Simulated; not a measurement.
# Mg2F4, PBE: a self-consistent calculation at fixed positions

Program: an electronic-structure code (development build), plane waves with its own PAW datasets. The cell is strained, with displaced atoms. It was generated, and needn't be a real material.

## Input

Lengths are in Å, energies in eV and positions fractional. Keys for the starting density, mixing and convergence are left out.

```yaml
crystal:
  lattice:
    - [4.558622, -0.032884, 0.009183]
    - [-0.032884, 4.744014, 0.011536]
    - [0.006063, 0.007616, 3.078396]
  atoms:
    - { symbol: Mg, position: [0.99877, 0.979884, 0.011517] }
    - { symbol: Mg, position: [0.499628, 0.504326, 0.53472] }
    - { symbol: F, position: [0.299875, 0.300832, 0.01426] }
    - { symbol: F, position: [0.221212, 0.79123, 0.502077] }
    - { symbol: F, position: [0.700686, 0.715207, 0.029269] }
    - { symbol: F, position: [0.790215, 0.184309, 0.524117] }
kpoints:
  mp_grid: { grid: [4, 4, 6], shift: [0.5, 0.0, 0.5] }
magnetization:
  spin_polarized: false
scf:
  occupations: { method: fermi_dirac }
  lower_state_search: "off"
hamiltonian:
  pseudopotentials: { kind: paw }
  xc: pbe
basis:
  ecutwfc: 420
```

## Result

- Free energy: -7090.8583 eV per cell, -1181.8097 eV per atom (its zero depends on the PAW datasets)
- Energy extrapolated to zero smearing: -7090.8583 eV per cell
- Valence electrons: 48
- k-points at the start of the run: 48
- Spin: not polarised

Electrons near each atom are the smooth valence density's integral over a sphere (radii in Å: Mg 1.40, F 0.96). The spheres may overlap, only waves up to 11 Å⁻¹ are summed, and the values aren't ionic charges.

| Atom | Electrons |
|---|---|
| Mg 1 | 9.85 |
| Mg 2 | 9.85 |
| F 3 | 6.77 |
| F 4 | 6.79 |
| F 5 | 6.80 |
| F 6 | 6.76 |

Long-wave Fourier components of the smooth valence density, as its integral over the cell times exp(-iG·r), in electrons:

| h k l | d, Å | Re | Im |
|---|---|---|---|
| 0 1 0 | 4.744 | 0.76 | 1.74 |
| 1 0 0 | 4.558 | -1.18 | -0.05 |
| 1 -1 0 | 3.310 | 16.4 | 1.05 |
| 1 1 0 | 3.264 | 16.3 | 1.79 |
| 0 0 1 | 3.078 | 0.10 | 0.43 |
| 0 1 1 | 2.588 | 8.22 | -0.83 |
| 0 1 -1 | 2.576 | 5.93 | 1.67 |
| 1 0 1 | 2.556 | 7.63 | -1.12 |
| 1 0 -1 | 2.546 | 8.05 | 1.46 |
| 0 2 0 | 2.372 | -2.85 | 0.94 |
| 2 0 0 | 2.279 | -3.16 | 0.77 |
| 1 -1 -1 | 2.255 | 17.1 | -0.41 |
| 1 -1 1 | 2.254 | 16.3 | -2.25 |
| 1 1 1 | 2.247 | -16.5 | 3.73 |

This state isn't known to be the ground state.
